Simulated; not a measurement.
# O4, PBE: a self-consistent calculation at fixed positions

Program: an electronic-structure code (development build), plane waves with its own PAW datasets. The system is an isolated atom, molecule or cluster in a periodic box.

## Input

Lengths are in Å, energies in eV and positions fractional. Keys for the starting density, mixing and convergence are left out.

```yaml
crystal:
  lattice:
    - [10.556944, 0.0, 0.0]
    - [0.0, 9.81728, 0.0]
    - [0.0, 0.0, 10.506718]
  atoms:
    - { symbol: O, position: [0.420327615, 0.451996399, 0.422336957] }
    - { symbol: O, position: [0.579672385, 0.504362548, 0.495067608] }
    - { symbol: O, position: [0.4774263, 0.497331079, 0.498645503] }
    - { symbol: O, position: [0.433175774, 0.548003601, 0.577663043] }
kpoints:
  mp_grid: { grid: [1, 1, 1], shift: [0.0, 0.0, 0.0] }
magnetization:
  spin_polarized: false
scf:
  occupations: { method: fermi_dirac, width: 0.0812 }
  lower_state_search: "off"
hamiltonian:
  pseudopotentials: { kind: paw }
  xc: pbe
basis:
  ecutwfc: 420
```

## Result

- Free energy: -2250.2105 eV per cell, -562.5526 eV per atom (its zero depends on the PAW datasets)
- Energy extrapolated to zero smearing: -2250.2105 eV per cell
- Valence electrons: 24
- k-points at the start of the run: 1
- Spin: not polarised

Electrons near each atom are the smooth valence density's integral over a sphere (radii in Å: O 0.95). The spheres may overlap, only waves up to 11 Å⁻¹ are summed, and the values aren't ionic charges.

| Atom | Electrons |
|---|---|
| O 1 | 6.52 |
| O 2 | 6.60 |
| O 3 | 8.52 |
| O 4 | 6.64 |

Long-wave Fourier components of the smooth valence density, as its integral over the cell times exp(-iG·r), in electrons:

| h k l | d, Å | Re | Im |
|---|---|---|---|
| 1 0 0 | 10.557 | -21.2 | -3.18 |
| 0 0 1 | 10.507 | -21.8 | -0.23 |
| 0 1 0 | 9.817 | -22.7 | 0.07 |
| 1 0 1 | 7.447 | 19.2 | 2.60 |
| 1 0 -1 | 7.447 | 19.4 | 2.39 |
| 1 1 0 | 7.189 | 19.8 | 2.73 |
| 1 -1 0 | 7.189 | 20.2 | 2.96 |
| 0 1 1 | 7.173 | 19.0 | 0.15 |
| 0 1 -1 | 7.173 | 22.4 | -0.29 |
| 1 1 1 | 5.933 | -16.5 | -1.51 |
| 1 1 -1 | 5.933 | -19.7 | -2.70 |
| 1 -1 1 | 5.933 | -19.9 | -3.12 |
| 1 -1 -1 | 5.933 | -17.1 | -1.52 |
| 2 0 0 | 5.279 | 14.1 | 5.38 |

This state isn't known to be the ground state.
